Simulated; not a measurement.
# Sb4Te4I4, a composed functional: a self-consistent calculation at fixed positions

Program: an electronic-structure code (development build), plane waves with its own PAW datasets. The cell is strained, with displaced atoms. It was generated, and needn't be a real material.

## Input

Lengths are in Å, energies in eV and positions fractional. Keys for the starting density, mixing and convergence are left out.

```yaml
crystal:
  lattice:
    - [7.691585, -0.132141, -0.069834]
    - [0.275297, 5.925145, 3.874287]
    - [-2.431242, -1.979076, 7.777773]
  atoms:
    - { symbol: Sb, position: [0.696554, 0.559042, 0.254877] }
    - { symbol: Sb, position: [0.710272, 0.502389, 0.812965] }
    - { symbol: Sb, position: [0.263287, 0.485158, 0.192744] }
    - { symbol: Sb, position: [0.251781, 0.492595, 0.699911] }
    - { symbol: Te, position: [0.08692, 0.241342, 0.471719] }
    - { symbol: Te, position: [0.110978, 0.256056, 0.961604] }
    - { symbol: Te, position: [0.850823, 0.731395, 0.008542] }
    - { symbol: Te, position: [0.914512, 0.765767, 0.534023] }
    - { symbol: I, position: [0.615655, 0.232857, 0.067813] }
    - { symbol: I, position: [0.659554, 0.185372, 0.625081] }
    - { symbol: I, position: [0.348037, 0.788901, 0.42576] }
    - { symbol: I, position: [0.380195, 0.812719, 0.882771] }
kpoints:
  mp_grid: { grid: [3, 3, 3], shift: [0.0, 0.0, 0.0] }
magnetization:
  spin_polarized: false
scf:
  occupations: { method: fermi_dirac }
  lower_state_search: "off"
hamiltonian:
  pseudopotentials: { kind: paw }
  xc: { exchange: r2scan, correlation: pbe }
basis:
  ecutwfc: 500
```

## Result

- Free energy: -84082.5239 eV per cell, -7006.8770 eV per atom (its zero depends on the PAW datasets)
- Energy extrapolated to zero smearing: -84082.5037 eV per cell
- Valence electrons: 192
- k-points at the start of the run: 14
- Spin: not polarised

Electrons near each atom are the smooth valence density's integral over a sphere (radii in Å: Sb 1.40, Te 1.40, I 1.40). The spheres may overlap, only waves up to 11 Å⁻¹ are summed, and the values aren't ionic charges.

| Atom | Electrons |
|---|---|
| Sb 1 | 12.85 |
| Sb 2 | 12.96 |
| Sb 3 | 12.79 |
| Sb 4 | 12.94 |
| Te 5 | 13.95 |
| Te 6 | 14.07 |
| Te 7 | 14.17 |
| Te 8 | 14.00 |
| I 9 | 15.15 |
| I 10 | 15.09 |
| I 11 | 15.11 |
| I 12 | 15.08 |

Long-wave Fourier components of the smooth valence density, as its integral over the cell times exp(-iG·r), in electrons:

| h k l | d, Å | Re | Im |
|---|---|---|---|
| 0 0 1 | 7.597 | 6.04 | 10.4 |
| 1 0 0 | 7.301 | -4.60 | 1.22 |
| 0 1 0 | 6.715 | -34.3 | 2.66 |
| 1 0 -1 | 6.357 | -8.31 | 9.81 |
| 0 1 1 | 6.084 | -7.43 | -0.68 |
| 1 1 0 | 5.261 | 0.14 | -3.34 |
| 1 -1 -1 | 5.048 | 7.88 | 2.55 |
| 1 -1 0 | 4.676 | -3.48 | 3.81 |
| 1 0 1 | 4.592 | -12.2 | 8.90 |
| 0 1 -1 | 4.386 | -12.6 | -10.6 |
| 1 1 1 | 4.372 | -11.8 | -2.23 |
| 1 1 -1 | 4.279 | -6.42 | -6.75 |
| 1 0 -2 | 3.911 | 6.65 | 0.12 |
| 0 1 2 | 3.877 | 9.22 | 4.15 |

This state isn't known to be the ground state.
